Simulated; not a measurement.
# CrTe, PBE: a self-consistent calculation at fixed positions

Program: an electronic-structure code (development build), plane waves with its own PAW datasets. The cell is a known structure type with other elements put in, then strained and with its atoms displaced. It was generated, and needn't be a real material.

## Input

Lengths are in Å, energies in eV and positions fractional. Keys for the starting density, mixing and convergence are left out.

```yaml
crystal:
  lattice:
    - [-0.097334, 2.763058, 2.752347]
    - [2.780245, -0.120192, 2.775206]
    - [2.797377, 2.803049, -0.137325]
  atoms:
    - { symbol: Cr, position: [0.986953, 0.017095, 0.95344] }
    - { symbol: Te, position: [0.543777, 0.456521, 0.479689] }
kpoints:
  mp_grid: { grid: [6, 5, 5], shift: [0.5, 0.0, 0.0] }
magnetization:
  spin_polarized: false
scf:
  occupations: { method: fermi_dirac }
  lower_state_search: "off"
hamiltonian:
  pseudopotentials: { kind: paw }
  xc: pbe
basis:
  ecutwfc: 420
```

## Result

- Free energy: -10355.9734 eV per cell, -5177.9867 eV per atom (its zero depends on the PAW datasets)
- Energy extrapolated to zero smearing: -10355.8548 eV per cell
- Valence electrons: 30
- k-points at the start of the run: 75
- Spin: not polarised

Electrons near each atom are the smooth valence density's integral over a sphere (radii in Å: Cr 1.40, Te 1.40). The spheres may overlap, only waves up to 11 Å⁻¹ are summed, and the values aren't ionic charges.

| Atom | Electrons |
|---|---|
| Cr 1 | 13.08 |
| Te 2 | 14.18 |

Long-wave Fourier components of the smooth valence density, as its integral over the cell times exp(-iG·r), in electrons:

| h k l | d, Å | Re | Im |
|---|---|---|---|
| 0 0 1 | 3.350 | -0.60 | 1.61 |
| 0 1 0 | 3.323 | 0.10 | -3.90 |
| 1 0 0 | 3.288 | 0.15 | 3.63 |
| 1 1 1 | 3.140 | -0.36 | 1.35 |
| 1 0 1 | 2.839 | 17.1 | 2.04 |
| 0 1 1 | 2.835 | 17.0 | 5.09 |
| 1 1 0 | 2.827 | 17.8 | -0.25 |
| 0 1 -1 | 2.063 | 12.5 | -1.79 |
| 1 0 -1 | 2.045 | 12.3 | -3.83 |
| 1 -1 0 | 2.037 | 11.9 | -1.89 |
| 1 1 2 | 1.976 | 11.3 | 4.97 |
| 1 2 1 | 1.962 | 11.8 | 3.29 |
| 2 1 1 | 1.948 | 11.8 | 1.38 |
| 1 1 -1 | 1.749 | 0.52 | -1.16 |

This state isn't known to be the ground state.
